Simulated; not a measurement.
# BeCs, r2SCAN: a self-consistent calculation at fixed positions

Program: an electronic-structure code (development build), plane waves with its own PAW datasets. The cell is a known structure type with other elements put in, at an estimated volume. It was generated, and needn't be a real material.

## Input

Lengths are in Å, energies in eV and positions fractional. Keys for the starting density, mixing and convergence are left out.

```yaml
crystal:
  lattice:
    - [3.802849, 0.0, 0.0]
    - [0.0, 3.802849, 0.0]
    - [0.0, 0.0, 3.802849]
  atoms:
    - { symbol: Be, position: [0.0, 0.0, 0.0] }
    - { symbol: Cs, position: [0.5, 0.5, 0.5] }
kpoints:
  mp_grid: { grid: [5, 5, 5], shift: [0.0, 0.0, 0.0] }
magnetization:
  spin_polarized: false
scf:
  occupations: { method: gaussian, width: 0.0166 }
  lower_state_search: "off"
hamiltonian:
  pseudopotentials: { kind: paw }
  xc: r2scan
basis:
  ecutwfc: 500
```

## Result

- Free energy: -5776.2145 eV per cell, -2888.1073 eV per atom (its zero depends on the PAW datasets)
- Energy extrapolated to zero smearing: -5776.2137 eV per cell
- Valence electrons: 11
- k-points at the start of the run: 10
- Spin: not polarised

Electrons near each atom are the smooth valence density's integral over a sphere (radii in Å: Be 1.31, Cs 1.40). The spheres may overlap, only waves up to 11 Å⁻¹ are summed, and the values aren't ionic charges.

| Atom | Electrons |
|---|---|
| Be 1 | 1.34 |
| Cs 2 | 6.75 |

Long-wave Fourier components of the smooth valence density, as its integral over the cell times exp(-iG·r), in electrons:

| h k l | d, Å | Re | Im |
|---|---|---|---|
| 0 0 1 | 3.803 | -3.48 | 0.00 |
| 0 1 0 | 3.803 | -3.48 | 0.00 |
| 1 0 0 | 3.803 | -3.48 | 0.00 |
| 0 1 1 | 2.689 | 2.57 | 0.00 |
| 0 1 -1 | 2.689 | 2.57 | 0.00 |
| 1 0 1 | 2.689 | 2.57 | 0.00 |
| 1 0 -1 | 2.689 | 2.57 | 0.00 |
| 1 1 0 | 2.689 | 2.57 | 0.00 |
| 1 -1 0 | 2.689 | 2.57 | 0.00 |
| 1 1 1 | 2.196 | -1.07 | 0.00 |
| 1 1 -1 | 2.196 | -1.07 | 0.00 |
| 1 -1 1 | 2.196 | -1.07 | 0.00 |
| 1 -1 -1 | 2.196 | -1.07 | 0.00 |
| 0 0 2 | 1.901 | 0.34 | 0.00 |

This state isn't known to be the ground state.
